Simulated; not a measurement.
# Mo2Sn2B2, r2SCAN: a self-consistent calculation at fixed positions

Program: an electronic-structure code (development build), plane waves with its own PAW datasets. The cell is a known structure type with other elements put in, at an estimated volume. It was generated, and needn't be a real material.

## Input

Lengths are in Å, energies in eV and positions fractional. Keys for the starting density, mixing and convergence are left out.

```yaml
crystal:
  lattice:
    - [3.541543, 0.0, 0.0]
    - [1.770771, -7.709912, 0.0]
    - [0.0, 0.0, -3.420257]
  atoms:
    - { symbol: Mo, position: [0.0891, 0.8218, 0.75] }
    - { symbol: Mo, position: [0.9109, 0.1782, 0.25] }
    - { symbol: Sn, position: [0.304, 0.392, 0.75] }
    - { symbol: Sn, position: [0.696, 0.608, 0.25] }
    - { symbol: B, position: [0.465, 0.07, 0.75] }
    - { symbol: B, position: [0.535, 0.93, 0.25] }
kpoints:
  mp_grid: { grid: [5, 3, 5], shift: [0.0, 0.0, 0.5] }
magnetization:
  spin_polarized: false
scf:
  occupations: { method: cold, width: 0.2343 }
  lower_state_search: "off"
hamiltonian:
  pseudopotentials: { kind: paw }
  xc: r2scan
basis:
  ecutwfc: 500
```

## Result

- Free energy: -22322.9748 eV per cell, -3720.4958 eV per atom (its zero depends on the PAW datasets)
- Energy extrapolated to zero smearing: -22322.9682 eV per cell
- Valence electrons: 62
- k-points at the start of the run: 24
- Spin: not polarised

Electrons near each atom are the smooth valence density's integral over a sphere (radii in Å: Mo 1.40, Sn 1.40, B 1.15). The spheres may overlap, only waves up to 11 Å⁻¹ are summed, and the values aren't ionic charges.

| Atom | Electrons |
|---|---|
| Mo 1 | 12.45 |
| Mo 2 | 12.45 |
| Sn 3 | 12.42 |
| Sn 4 | 12.42 |
| B 5 | 2.65 |
| B 6 | 2.65 |

Long-wave Fourier components of the smooth valence density, as its integral over the cell times exp(-iG·r), in electrons:

| h k l | d, Å | Re | Im |
|---|---|---|---|
| 0 1 0 | 7.710 | -3.89 | 0.00 |
| 0 2 0 | 3.855 | -5.37 | 0.00 |
| 1 1 0 | 3.452 | 5.72 | 0.00 |
| 1 0 0 | 3.452 | 5.71 | 0.00 |
| 0 1 1 | 3.126 | -2.60 | 0.00 |
| 0 1 -1 | 3.126 | 2.60 | 0.00 |
| 1 2 0 | 2.916 | 9.91 | 0.00 |
| 1 -1 0 | 2.916 | 9.91 | 0.00 |
| 0 3 0 | 2.570 | -5.67 | 0.00 |
| 0 2 1 | 2.558 | -22.1 | 0.00 |
| 0 2 -1 | 2.558 | 22.1 | 0.00 |
| 1 0 1 | 2.429 | 19.1 | 0.00 |
| 1 0 -1 | 2.429 | -19.1 | 0.00 |
| 1 1 1 | 2.429 | -19.1 | 0.00 |

This state isn't known to be the ground state.
